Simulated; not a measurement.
# K2F6RhCa, LDA: a self-consistent calculation at fixed positions

Program: an electronic-structure code (development build), plane waves with its own PAW datasets. The cell is a slab in vacuum. It was generated, and needn't be a real material.

## Input

Lengths are in Å, energies in eV and positions fractional. Keys for the starting density, mixing and convergence are left out.

```yaml
crystal:
  lattice:
    - [5.944891, 0.0, 0.0]
    - [0.389661, -8.615752, 0.0]
    - [0.0, 0.0, 18.76931002]
  atoms:
    - { symbol: K, position: [0.588039, 0.38575, 0.46717392] }
    - { symbol: K, position: [0.633732, 0.844469, 0.45286694] }
    - { symbol: F, position: [0.150079, 0.354886, 0.45783651] }
    - { symbol: F, position: [0.857862, 0.617315, 0.54652987] }
    - { symbol: F, position: [0.155143, 0.865727, 0.46092085] }
    - { symbol: F, position: [0.877681, 0.119775, 0.53916865] }
    - { symbol: F, position: [0.3819, 0.129664, 0.54713306] }
    - { symbol: F, position: [0.378686, 0.599701, 0.53445884] }
    - { symbol: Rh, position: [0.130115, 0.111828, 0.46261909] }
    - { symbol: Ca, position: [0.135843, 0.618974, 0.46935966] }
kpoints:
  mp_grid: { grid: [3, 2, 1], shift: [0.5, 0.0, 0.0] }
magnetization:
  spin_polarized: false
scf:
  occupations: { method: methfessel_paxton, width: 0.0237 }
  lower_state_search: "off"
hamiltonian:
  pseudopotentials: { kind: paw }
  xc: lda
efield:
  axis: 3
  dipole_correction: true
  amplitude: 0.038
basis:
  ecutwfc: 420
```

## Result

- Free energy: -15806.6703 eV per cell, -1580.6670 eV per atom (its zero depends on the PAW datasets)
- Energy extrapolated to zero smearing: -15806.6701 eV per cell
- Valence electrons: 87
- k-points at the start of the run: 4
- Spin: not polarised

Electrons near each atom are the smooth valence density's integral over a sphere (radii in Å: K 1.40, F 0.96, Rh 1.40, Ca 1.40). The spheres may overlap, only waves up to 11 Å⁻¹ are summed, and the values aren't ionic charges.

| Atom | Electrons |
|---|---|
| K 1 | 7.82 |
| K 2 | 7.78 |
| F 3 | 6.65 |
| F 4 | 6.60 |
| F 5 | 6.66 |
| F 6 | 6.54 |
| F 7 | 6.52 |
| F 8 | 6.69 |
| Rh 9 | 15.87 |
| Ca 10 | 9.02 |

Long-wave Fourier components of the smooth valence density, as its integral over the cell times exp(-iG·r), in electrons:

| h k l | d, Å | Re | Im |
|---|---|---|---|
| 0 0 1 | 18.769 | -83.4 | -5.91 |
| 0 0 2 | 9.385 | 73.1 | 10.9 |
| 0 1 0 | 8.616 | 3.40 | -4.21 |
| 0 1 1 | 7.830 | -3.34 | 2.23 |
| 0 1 -1 | 7.830 | -2.77 | 5.86 |
| 0 1 2 | 6.347 | 2.66 | -0.26 |
| 0 1 -2 | 6.347 | 1.57 | -6.89 |
| 0 0 3 | 6.256 | -57.9 | -14.5 |
| 1 0 0 | 5.939 | 11.3 | -17.9 |
| 1 0 1 | 5.662 | -15.4 | 14.5 |
| 1 0 -1 | 5.662 | -6.49 | 20.1 |
| 0 1 3 | 5.062 | -1.62 | -1.41 |
| 0 1 -3 | 5.062 | -0.04 | 7.17 |
| 1 0 2 | 5.018 | 18.2 | -10.4 |

This state isn't known to be the ground state.
